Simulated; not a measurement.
# Mo4Rh4Ge4, PBE: a self-consistent calculation at fixed positions

Program: an electronic-structure code (development build), plane waves with its own PAW datasets. The cell is a known structure type with other elements put in, then strained and with its atoms displaced. It was generated, and needn't be a real material.

## Input

Lengths are in Å, energies in eV and positions fractional. Keys for the starting density, mixing and convergence are left out.

```yaml
crystal:
  lattice:
    - [6.282413, -0.027906, -0.013419]
    - [-0.016664, 3.739565, -0.111639]
    - [-0.015346, -0.213801, 7.147277]
  atoms:
    - { symbol: Mo, position: [0.028231, 0.241936, 0.674438] }
    - { symbol: Mo, position: [0.478401, 0.754362, 0.178016] }
    - { symbol: Mo, position: [0.513454, 0.243442, 0.820298] }
    - { symbol: Mo, position: [0.990185, 0.760639, 0.323963] }
    - { symbol: Rh, position: [0.156685, 0.252333, 0.06673] }
    - { symbol: Rh, position: [0.342642, 0.737116, 0.569703] }
    - { symbol: Rh, position: [0.650585, 0.248241, 0.435679] }
    - { symbol: Rh, position: [0.847201, 0.750345, 0.927916] }
    - { symbol: Ge, position: [0.282153, 0.244075, 0.380817] }
    - { symbol: Ge, position: [0.218585, 0.756293, 0.887719] }
    - { symbol: Ge, position: [0.787441, 0.252194, 0.120576] }
    - { symbol: Ge, position: [0.708999, 0.752219, 0.615621] }
kpoints:
  mp_grid: { grid: [3, 5, 3], shift: [0.0, 0.5, 0.5] }
magnetization:
  spin_polarized: false
scf:
  occupations: { method: fermi_dirac }
  lower_state_search: "off"
hamiltonian:
  pseudopotentials: { kind: paw }
  xc: pbe
basis:
  ecutwfc: 420
```

## Result

- Free energy: -62616.4422 eV per cell, -5218.0368 eV per atom (its zero depends on the PAW datasets)
- Energy extrapolated to zero smearing: -62616.2933 eV per cell
- Valence electrons: 180
- k-points at the start of the run: 23
- Spin: not polarised

Electrons near each atom are the smooth valence density's integral over a sphere (radii in Å: Mo 1.40, Rh 1.40, Ge 1.40). The spheres may overlap, only waves up to 11 Å⁻¹ are summed, and the values aren't ionic charges.

| Atom | Electrons |
|---|---|
| Mo 1 | 12.63 |
| Mo 2 | 12.65 |
| Mo 3 | 12.66 |
| Mo 4 | 12.67 |
| Rh 5 | 16.91 |
| Rh 6 | 16.91 |
| Rh 7 | 16.86 |
| Rh 8 | 16.79 |
| Ge 9 | 14.04 |
| Ge 10 | 14.05 |
| Ge 11 | 13.86 |
| Ge 12 | 13.99 |

Long-wave Fourier components of the smooth valence density, as its integral over the cell times exp(-iG·r), in electrons:

| h k l | d, Å | Re | Im |
|---|---|---|---|
| 0 0 1 | 7.138 | -0.60 | 0.24 |
| 1 0 0 | 6.282 | -0.51 | -2.84 |
| 1 0 -1 | 4.727 | 17.7 | 0.35 |
| 1 0 1 | 4.705 | 17.2 | -1.14 |
| 0 1 0 | 3.734 | 1.57 | -0.04 |
| 0 0 2 | 3.569 | 14.3 | -0.31 |
| 0 1 -1 | 3.393 | 16.5 | 0.60 |
| 0 1 1 | 3.231 | -16.0 | 0.19 |
| 1 -1 0 | 3.223 | 0.90 | 0.34 |
| 1 1 0 | 3.197 | 0.52 | 0.11 |
| 2 0 0 | 3.141 | -20.6 | -1.46 |
| 1 0 -2 | 3.109 | -7.56 | -0.75 |
| 1 0 2 | 3.097 | 8.06 | 0.55 |
| 1 -1 1 | 2.993 | 1.39 | 0.56 |

This state isn't known to be the ground state.
